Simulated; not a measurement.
# I6Si2, PBE: a self-consistent calculation at fixed positions

Program: an electronic-structure code (development build), plane waves with its own PAW datasets. The cell is strained, with displaced atoms. It was generated, and needn't be a real material.

## Input

Lengths are in Å, energies in eV and positions fractional. Keys for the starting density, mixing and convergence are left out.

```yaml
crystal:
  lattice:
    - [6.972568, -0.021096, -0.131213]
    - [-3.504554, 5.944314, 0.085196]
    - [-3.628376, 2.011916, 7.238881]
  atoms:
    - { symbol: I, position: [0.412045, 0.249015, 0.254135] }
    - { symbol: I, position: [0.756307, 0.908704, 0.25751] }
    - { symbol: I, position: [0.096008, 0.575991, 0.25757] }
    - { symbol: I, position: [0.580361, 0.731547, 0.736769] }
    - { symbol: I, position: [0.246215, 0.096244, 0.750479] }
    - { symbol: I, position: [0.931675, 0.40316, 0.753877] }
    - { symbol: Si, position: [0.026524, 0.933897, 0.140549] }
    - { symbol: Si, position: [0.937362, 0.07211, 0.839783] }
kpoints:
  mp_grid: { grid: [3, 3, 3], shift: [0.0, 0.5, 0.5] }
magnetization:
  spin_polarized: false
scf:
  occupations: { method: fermi_dirac }
  lower_state_search: "off"
hamiltonian:
  pseudopotentials: { kind: paw }
  xc: pbe
basis:
  ecutwfc: 420
```

## Result

- Free energy: -46350.1299 eV per cell, -5793.7662 eV per atom (its zero depends on the PAW datasets)
- Energy extrapolated to zero smearing: -46350.1299 eV per cell
- Valence electrons: 110
- k-points at the start of the run: 14
- Spin: not polarised

Electrons near each atom are the smooth valence density's integral over a sphere (radii in Å: I 1.40, Si 1.40). The spheres may overlap, only waves up to 11 Å⁻¹ are summed, and the values aren't ionic charges.

| Atom | Electrons |
|---|---|
| I 1 | 15.11 |
| I 2 | 15.15 |
| I 3 | 15.12 |
| I 4 | 15.11 |
| I 5 | 15.12 |
| I 6 | 15.35 |
| Si 7 | 3.69 |
| Si 8 | 4.11 |

Long-wave Fourier components of the smooth valence density, as its integral over the cell times exp(-iG·r), in electrons:

| h k l | d, Å | Re | Im |
|---|---|---|---|
| 0 0 1 | 7.163 | 1.02 | 0.16 |
| 1 -1 -1 | 5.856 | 5.80 | -2.15 |
| 1 0 0 | 5.730 | 6.11 | -2.25 |
| 0 1 0 | 5.710 | 2.74 | -2.17 |
| 1 0 -1 | 5.301 | 4.94 | -1.01 |
| 0 1 1 | 5.208 | 6.30 | -2.42 |
| 1 -1 0 | 5.176 | 7.83 | 4.27 |
| 1 -1 -2 | 4.083 | -3.24 | -1.31 |
| 0 1 -1 | 3.970 | -1.25 | -0.76 |
| 1 0 1 | 3.943 | 2.20 | 0.37 |
| 0 0 2 | 3.581 | -69.7 | 1.41 |
| 1 0 -2 | 3.542 | -1.62 | -0.35 |
| 0 1 2 | 3.491 | 3.82 | 1.66 |
| 2 -1 -1 | 3.484 | -29.6 | 2.66 |

This state isn't known to be the ground state.
